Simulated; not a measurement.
# BiSc, r2SCAN0: a self-consistent calculation at fixed positions

Program: an electronic-structure code (development build), plane waves with its own PAW datasets. The cell is a known structure type with other elements put in, then strained and with its atoms displaced. It was generated, and needn't be a real material.

## Input

Lengths are in Å, energies in eV and positions fractional. Keys for the starting density, mixing and convergence are left out.

```yaml
crystal:
  lattice:
    - [3.798714, 0.004198, 0.013871]
    - [0.004198, 3.882982, 0.023434]
    - [0.013871, 0.023434, 3.851692]
  atoms:
    - { symbol: Bi, position: [0.504704, 0.548409, 0.47242] }
    - { symbol: Sc, position: [0.034063, 0.989713, 0.028816] }
kpoints:
  mp_grid: { grid: [3, 3, 3], shift: [0, 0, 0] }
magnetization:
  spin_polarized: false
scf:
  occupations: { method: gaussian, width: 0.0968 }
hamiltonian:
  pseudopotentials: { kind: paw }
  xc: r2scan0
basis:
  ecutwfc: 500
```

## Result

The hybrid ran on the mesh above. Its free energy and density were then corrected to a 5×5×5 mesh, by adding the change that an r2SCAN run showed between the two meshes.

- Free energy: -14549.1513 eV per cell, -7274.5757 eV per atom (its zero depends on the PAW datasets)
- Valence electrons: 26
- k-points at the start of the run: 14
- Spin: not polarised

Electrons near each atom are the smooth valence density's integral over a sphere (radii in Å: Bi 1.40, Sc 1.40). The spheres may overlap, only waves up to 11 Å⁻¹ are summed, and the values aren't ionic charges.

| Atom | Electrons |
|---|---|
| Bi 1 | 12.99 |
| Sc 2 | 9.21 |

Long-wave Fourier components of the smooth valence density, as the integral over the cell of the density times exp(-iG·r), in electrons:

| h k l | d, Å | Re | Im |
|---|---|---|---|
| 0 1 0 | 3.883 | -2.18 | 3.57 |
| 0 0 1 | 3.851 | -2.59 | -3.12 |
| 1 0 0 | 3.799 | -2.75 | -1.30 |
| 0 1 1 | 2.751 | 12.8 | -1.60 |
| 1 1 0 | 2.718 | 12.3 | -3.14 |
| 0 1 -1 | 2.718 | 11.7 | -1.80 |
| 1 0 1 | 2.714 | 12.2 | -1.21 |
| 1 -1 0 | 2.712 | 12.2 | 0.31 |
| 1 0 -1 | 2.695 | 12.4 | -1.57 |
| 1 1 1 | 2.235 | -0.72 | -0.67 |
| 1 -1 -1 | 2.221 | -0.50 | -0.95 |
| 1 -1 1 | 2.214 | -0.38 | -4.27 |
| 1 1 -1 | 2.207 | 0.15 | 2.60 |
| 0 2 0 | 1.941 | 7.15 | -1.77 |

This state isn't known to be the ground state.
